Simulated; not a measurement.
# Pr2Hg2, r2SCAN: a self-consistent calculation at fixed positions

Program: an electronic-structure code (development build), plane waves with its own PAW datasets. The cell is strained, with displaced atoms. It was generated, and needn't be a real material.

## Input

Lengths are in Å, energies in eV and positions fractional. Keys for the starting density, mixing and convergence are left out.

```yaml
crystal:
  lattice:
    - [7.703031, -0.122361, -0.094644]
    - [-0.061181, 3.890035, -0.035043]
    - [-0.047322, -0.035043, 3.790841]
  atoms:
    - { symbol: Pr, position: [0.284845, 0.523563, 0.479385] }
    - { symbol: Pr, position: [0.72467, 0.519315, 0.520243] }
    - { symbol: Hg, position: [0.99554, 0.035893, 0.019914] }
    - { symbol: Hg, position: [0.507024, 0.054107, 0.957633] }
kpoints:
  mp_grid: { grid: [3, 5, 5], shift: [0.0, 0.5, 0.0] }
magnetization:
  spin_polarized: false
scf:
  occupations: { method: fermi_dirac }
  lower_state_search: standard
hamiltonian:
  pseudopotentials: { kind: paw }
  xc: r2scan
basis:
  ecutwfc: 500
```

## Result

- Free energy: -41551.9250 eV per cell, -10387.9813 eV per atom (its zero depends on the PAW datasets)
- Energy extrapolated to zero smearing: -41551.5612 eV per cell
- Valence electrons: 66
- k-points at the start of the run: 38
- Spin: not polarised

Electrons near each atom are the smooth valence density's integral over a sphere (radii in Å: Pr 1.40, Hg 1.40). The spheres may overlap, only waves up to 11 Å⁻¹ are summed, and the values aren't ionic charges.

| Atom | Electrons |
|---|---|
| Pr 1 | 10.39 |
| Pr 2 | 10.40 |
| Hg 3 | 18.61 |
| Hg 4 | 18.80 |

Long-wave Fourier components of the smooth valence density, as its integral over the cell times exp(-iG·r), in electrons:

| h k l | d, Å | Re | Im |
|---|---|---|---|
| 1 0 0 | 7.698 | -4.20 | 1.47 |
| 0 1 0 | 3.888 | 13.8 | -6.35 |
| 2 0 0 | 3.849 | 16.0 | 0.34 |
| 0 0 1 | 3.789 | 14.4 | 2.04 |
| 1 -1 0 | 3.516 | 2.56 | -0.33 |
| 1 0 -1 | 3.434 | 4.67 | 6.24 |
| 1 1 0 | 3.427 | 3.40 | 2.03 |
| 1 0 1 | 3.366 | 1.10 | -4.39 |
| 2 -1 0 | 2.780 | 31.7 | 6.84 |
| 0 1 -1 | 2.740 | 30.4 | -9.01 |
| 2 0 -1 | 2.735 | 30.5 | -2.43 |
| 2 1 0 | 2.693 | 29.9 | -8.28 |
| 0 1 1 | 2.688 | 31.1 | -5.95 |
| 2 0 1 | 2.667 | 31.2 | 0.69 |

This state isn't known to be the ground state.
